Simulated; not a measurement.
# Rh3Pa, a composed functional: a self-consistent calculation at fixed positions

Program: an electronic-structure code (development build), plane waves with its own PAW datasets. The cell is strained, with displaced atoms. It was generated, and needn't be a real material.

## Input

Lengths are in Å, energies in eV and positions fractional. Keys for the starting density, mixing and convergence are left out.

```yaml
crystal:
  lattice:
    - [4.000512, 0.019486, 0.015708]
    - [0.019486, 4.003914, 0.028668]
    - [0.015708, 0.028668, 3.971347]
  atoms:
    - { symbol: Rh, position: [0.983975, 0.493337, 0.551868] }
    - { symbol: Rh, position: [0.483558, 0.987911, 0.471227] }
    - { symbol: Rh, position: [0.510861, 0.465001, 0.976734] }
    - { symbol: Pa, position: [0.010017, 0.974628, 0.012111] }
kpoints:
  mp_grid: { grid: [3, 3, 3], shift: [0, 0, 0] }
magnetization:
  spin_polarized: false
scf:
  occupations: { method: fermi_dirac }
hamiltonian:
  pseudopotentials: { kind: paw }
  xc:
    exchange: pbe
    correlation: pbe
    exx: { coeff: 0.226, omega: 0.256 }
basis:
  ecutwfc: 420
```

## Result

The hybrid ran on the mesh above. Its free energy and density were then corrected to a 5×5×5 mesh, by adding the change that a PBE run showed between the two meshes.

- Free energy: -32866.0179 eV per cell, -8216.5045 eV per atom (its zero depends on the PAW datasets)
- Valence electrons: 64
- k-points at the start of the run: 14
- Spin: not polarised

Electrons near each atom are the smooth valence density's integral over a sphere (radii in Å: Rh 1.40, Pa 1.40). The spheres may overlap, only waves up to 11 Å⁻¹ are summed, and the values aren't ionic charges.

| Atom | Electrons |
|---|---|
| Rh 1 | 16.61 |
| Rh 2 | 16.58 |
| Rh 3 | 16.59 |
| Pa 4 | 9.96 |

Long-wave Fourier components of the smooth valence density, as its integral over the cell times exp(-iG·r), in electrons:

| h k l | d, Å | Re | Im |
|---|---|---|---|
| 0 1 0 | 4.003 | -5.75 | -1.27 |
| 1 0 0 | 4.000 | -5.94 | 0.39 |
| 0 0 1 | 3.971 | -5.22 | 3.17 |
| 1 1 0 | 2.844 | -5.97 | -1.34 |
| 0 1 1 | 2.840 | -5.51 | -8.83 |
| 1 0 1 | 2.829 | -6.25 | 3.84 |
| 1 -1 0 | 2.816 | -6.60 | -4.69 |
| 1 0 -1 | 2.807 | -4.97 | -2.81 |
| 0 1 -1 | 2.799 | -6.80 | 4.90 |
| 1 1 1 | 2.329 | 26.2 | 3.87 |
| 1 -1 -1 | 2.302 | 25.3 | -1.96 |
| 1 1 -1 | 2.295 | 25.8 | 4.10 |
| 1 -1 1 | 2.292 | 26.0 | -2.31 |
| 0 2 0 | 2.002 | 20.7 | 4.87 |

This state isn't known to be the ground state.
